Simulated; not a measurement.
# In2Zr2O8, a composed functional: a self-consistent calculation at fixed positions

Program: an electronic-structure code (development build), plane waves with its own PAW datasets. The cell is disordered. It was generated, and needn't be a real material.

## Input

Lengths are in Å, energies in eV and positions fractional. Keys for the starting density, mixing and convergence are left out.

```yaml
crystal:
  lattice:
    - [5.049519, -0.695483, -0.72912]
    - [-0.713596, 5.211662, 0.127422]
    - [-0.033418, 0.471034, 5.763407]
  atoms:
    - { symbol: In, position: [0.139706, 0.266334, 0.816792] }
    - { symbol: In, position: [0.101142, 0.95097, 0.233064] }
    - { symbol: Zr, position: [0.587674, 0.015503, 0.956833] }
    - { symbol: Zr, position: [0.334517, 0.508282, 0.280138] }
    - { symbol: O, position: [0.910151, 0.136208, 0.471808] }
    - { symbol: O, position: [0.90465, 0.494327, 0.970369] }
    - { symbol: O, position: [0.735575, 0.311686, 0.61146] }
    - { symbol: O, position: [0.549783, 0.133744, 0.364402] }
    - { symbol: O, position: [0.604144, 0.592578, 0.817271] }
    - { symbol: O, position: [0.827928, 0.34966, 0.239842] }
    - { symbol: O, position: [0.821252, 0.605835, 0.398203] }
    - { symbol: O, position: [0.910333, 0.646668, 0.691823] }
kpoints:
  mp_grid: { grid: [4, 4, 3], shift: [0.5, 0.5, 0.0] }
magnetization:
  spin_polarized: false
scf:
  occupations: { method: methfessel_paxton, width: 0.0415 }
  lower_state_search: "off"
hamiltonian:
  pseudopotentials: { kind: paw }
  xc: { exchange: slater, correlation: lyp }
basis:
  ecutwfc: 420
```

## Result

- Free energy: -23217.3070 eV per cell, -1934.7756 eV per atom (its zero depends on the PAW datasets)
- Energy extrapolated to zero smearing: -23217.3069 eV per cell
- Valence electrons: 98
- k-points at the start of the run: 24
- Spin: not polarised

Electrons near each atom are the smooth valence density's integral over a sphere (radii in Å: In 1.40, Zr 1.40, O 0.95). The spheres may overlap, only waves up to 11 Å⁻¹ are summed, and the values aren't ionic charges.

| Atom | Electrons |
|---|---|
| In 1 | 11.68 |
| In 2 | 11.77 |
| Zr 3 | 9.85 |
| Zr 4 | 9.85 |
| O 5 | 5.51 |
| O 6 | 5.52 |
| O 7 | 5.48 |
| O 8 | 5.49 |
| O 9 | 5.38 |
| O 10 | 5.54 |
| O 11 | 5.50 |
| O 12 | 5.41 |

Long-wave Fourier components of the smooth valence density, as its integral over the cell times exp(-iG·r), in electrons:

| h k l | d, Å | Re | Im |
|---|---|---|---|
| 0 0 1 | 5.698 | 1.47 | -6.78 |
| 0 1 0 | 5.055 | -6.33 | -14.5 |
| 1 0 0 | 4.912 | 11.2 | 11.1 |
| 1 -1 0 | 4.090 | -2.74 | -4.03 |
| 1 0 -1 | 3.997 | 3.20 | -6.17 |
| 0 1 1 | 3.912 | 5.46 | -4.48 |
| 0 1 -1 | 3.663 | -0.41 | 8.89 |
| 1 -1 -1 | 3.619 | 3.65 | 1.73 |
| 1 0 1 | 3.494 | -9.37 | -6.01 |
| 1 1 0 | 3.141 | -2.16 | -7.71 |
| 1 -1 1 | 3.089 | -5.76 | 7.66 |
| 0 0 2 | 2.849 | -12.9 | 15.3 |
| 1 1 -1 | 2.805 | -16.3 | 12.0 |
| 1 1 1 | 2.700 | -4.01 | -17.8 |

This state isn't known to be the ground state.
